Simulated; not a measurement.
# Mn2V2As2, r2SCAN +U: a self-consistent calculation at fixed positions

Program: an electronic-structure code (development build), plane waves with its own PAW datasets. The cell is disordered. It was generated, and needn't be a real material.

## Input

Lengths are in Å, energies in eV and positions fractional. Keys for the starting density, mixing and convergence are left out.

```yaml
crystal:
  lattice:
    - [4.147423, -1.008807, -0.060184]
    - [-0.963867, 4.914591, -0.924334]
    - [0.467905, 0.417887, 4.587576]
  atoms:
    - { symbol: Mn, position: [0.030839, 0.685724, 0.572505] }
    - { symbol: Mn, position: [0.554132, 0.776248, 0.829406] }
    - { symbol: V, position: [0.834403, 0.148304, 0.253804] }
    - { symbol: V, position: [0.480324, 0.527429, 0.297748] }
    - { symbol: As, position: [0.001437, 0.260855, 0.761092] }
    - { symbol: As, position: [0.456409, 0.165533, 0.660807] }
kpoints:
  mp_grid: { grid: [5, 4, 4], shift: [0.0, 0.5, 0.0] }
magnetization:
  spin_polarized: false
scf:
  occupations: { method: fermi_dirac }
  lower_state_search: "off"
hamiltonian:
  pseudopotentials: { kind: paw }
  xc: r2scan
  hubbard:
    projectors: all-electron-ortho-atomic
    sites:
      - { species: Mn, l: d, u_eff: 2.19 }
      - { species: V, l: d, u_eff: 5.72 }
basis:
  ecutwfc: 500
```

## Result

- Free energy: -23349.4545 eV per cell, -3891.5758 eV per atom (its zero depends on the PAW datasets)
- Energy extrapolated to zero smearing: -23349.3930 eV per cell
- Valence electrons: 86
- k-points at the start of the run: 40
- Spin: not polarised

Electrons near each atom are the smooth valence density's integral over a sphere (radii in Å: Mn 1.40, V 1.40, As 1.40). The spheres may overlap, only waves up to 11 Å⁻¹ are summed, and the values aren't ionic charges.

| Atom | Electrons |
|---|---|
| Mn 1 | 14.85 |
| Mn 2 | 14.88 |
| V 3 | 12.37 |
| V 4 | 12.21 |
| As 5 | 15.00 |
| As 6 | 14.91 |

Eigenvalues of the Hubbard occupation matrices (for one spin):

- Mn 1 3d: 0.25 0.37 0.76 0.80 0.86
- Mn 2 3d: 0.27 0.37 0.77 0.81 0.84
- V 3 3d: 0.07 0.12 0.20 0.68 0.89
- V 4 3d: 0.07 0.09 0.11 0.79 0.85

Long-wave Fourier components of the smooth valence density, as its integral over the cell times exp(-iG·r), in electrons:

| h k l | d, Å | Re | Im |
|---|---|---|---|
| 0 1 0 | 4.626 | -1.58 | -5.43 |
| 0 0 1 | 4.600 | -14.4 | 19.0 |
| 1 0 0 | 3.894 | -3.88 | 5.69 |
| 1 -1 0 | 3.845 | -2.84 | 14.0 |
| 0 1 -1 | 3.428 | 5.83 | -6.75 |
| 0 1 1 | 3.118 | 2.96 | 6.42 |
| 1 -1 1 | 3.102 | 8.38 | 9.79 |
| 1 0 1 | 3.000 | 0.80 | 6.43 |
| 1 0 -1 | 2.945 | -11.9 | 3.60 |
| 1 -1 -1 | 2.818 | 2.20 | 24.7 |
| 1 1 0 | 2.518 | 0.78 | -1.45 |
| 1 -2 0 | 2.478 | -11.7 | -1.32 |
| 0 2 0 | 2.313 | -22.0 | -18.1 |
| 0 0 2 | 2.300 | -23.2 | -1.78 |

This state isn't known to be the ground state.
